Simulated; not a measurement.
# F6SiBa, PBEsol: a self-consistent calculation at fixed positions

Program: an electronic-structure code (development build), plane waves with its own PAW datasets. The cell is strained, with displaced atoms. It was generated, and needn't be a real material.

## Input

Lengths are in Å, energies in eV and positions fractional. Keys for the starting density, mixing and convergence are left out.

```yaml
crystal:
  lattice:
    - [3.570701, 2.08874, 2.329321]
    - [-3.57572, 2.062515, 2.360311]
    - [-0.025221, -4.173912, 2.364932]
  atoms:
    - { symbol: F, position: [0.260882, 0.918503, 0.251581] }
    - { symbol: F, position: [0.245674, 0.243853, 0.933623] }
    - { symbol: F, position: [0.936217, 0.273101, 0.265151] }
    - { symbol: F, position: [0.75535, 0.071542, 0.743255] }
    - { symbol: F, position: [0.061062, 0.740807, 0.738152] }
    - { symbol: F, position: [0.748596, 0.755227, 0.082071] }
    - { symbol: Si, position: [0.999238, 0.997631, 0.997532] }
    - { symbol: Ba, position: [0.503351, 0.502934, 0.495999] }
kpoints:
  mp_grid: { grid: [4, 4, 4], shift: [0.5, 0.0, 0.5] }
magnetization:
  spin_polarized: false
scf:
  occupations: { method: fermi_dirac }
  lower_state_search: "off"
hamiltonian:
  pseudopotentials: { kind: paw }
  xc: pbesol
basis:
  ecutwfc: 420
```

## Result

- Free energy: -11298.3978 eV per cell, -1412.2997 eV per atom (its zero depends on the PAW datasets)
- Energy extrapolated to zero smearing: -11298.3978 eV per cell
- Valence electrons: 56
- k-points at the start of the run: 32
- Spin: not polarised

Electrons near each atom are the smooth valence density's integral over a sphere (radii in Å: F 0.96, Si 1.40, Ba 1.40). The spheres may overlap, only waves up to 11 Å⁻¹ are summed, and the values aren't ionic charges.

| Atom | Electrons |
|---|---|
| F 1 | 6.78 |
| F 2 | 6.82 |
| F 3 | 6.75 |
| F 4 | 6.81 |
| F 5 | 6.79 |
| F 6 | 6.80 |
| Si 7 | 7.90 |
| Ba 8 | 7.30 |

Long-wave Fourier components of the smooth valence density, as the integral over the cell of the density times exp(-iG·r), in electrons:

| h k l | d, Å | Re | Im |
|---|---|---|---|
| 0 0 1 | 4.693 | 5.96 | -0.69 |
| 0 1 0 | 4.660 | 6.49 | 0.55 |
| 1 0 0 | 4.642 | 7.75 | 0.24 |
| 1 0 -1 | 3.611 | 7.06 | -1.49 |
| 0 1 -1 | 3.588 | 7.01 | -0.94 |
| 1 -1 0 | 3.573 | 6.38 | 0.33 |
| 0 1 1 | 3.083 | 3.82 | 0.64 |
| 1 1 0 | 3.063 | 1.50 | -0.57 |
| 1 0 1 | 3.058 | 1.78 | 0.26 |
| 1 -1 -1 | 2.858 | 7.46 | -0.84 |
| 1 1 -1 | 2.850 | 7.15 | -1.07 |
| 1 -1 1 | 2.828 | 7.73 | 0.64 |
| 1 1 1 | 2.351 | -27.4 | 0.73 |
| 0 0 2 | 2.346 | -10.7 | -0.52 |

This state isn't known to be the ground state.
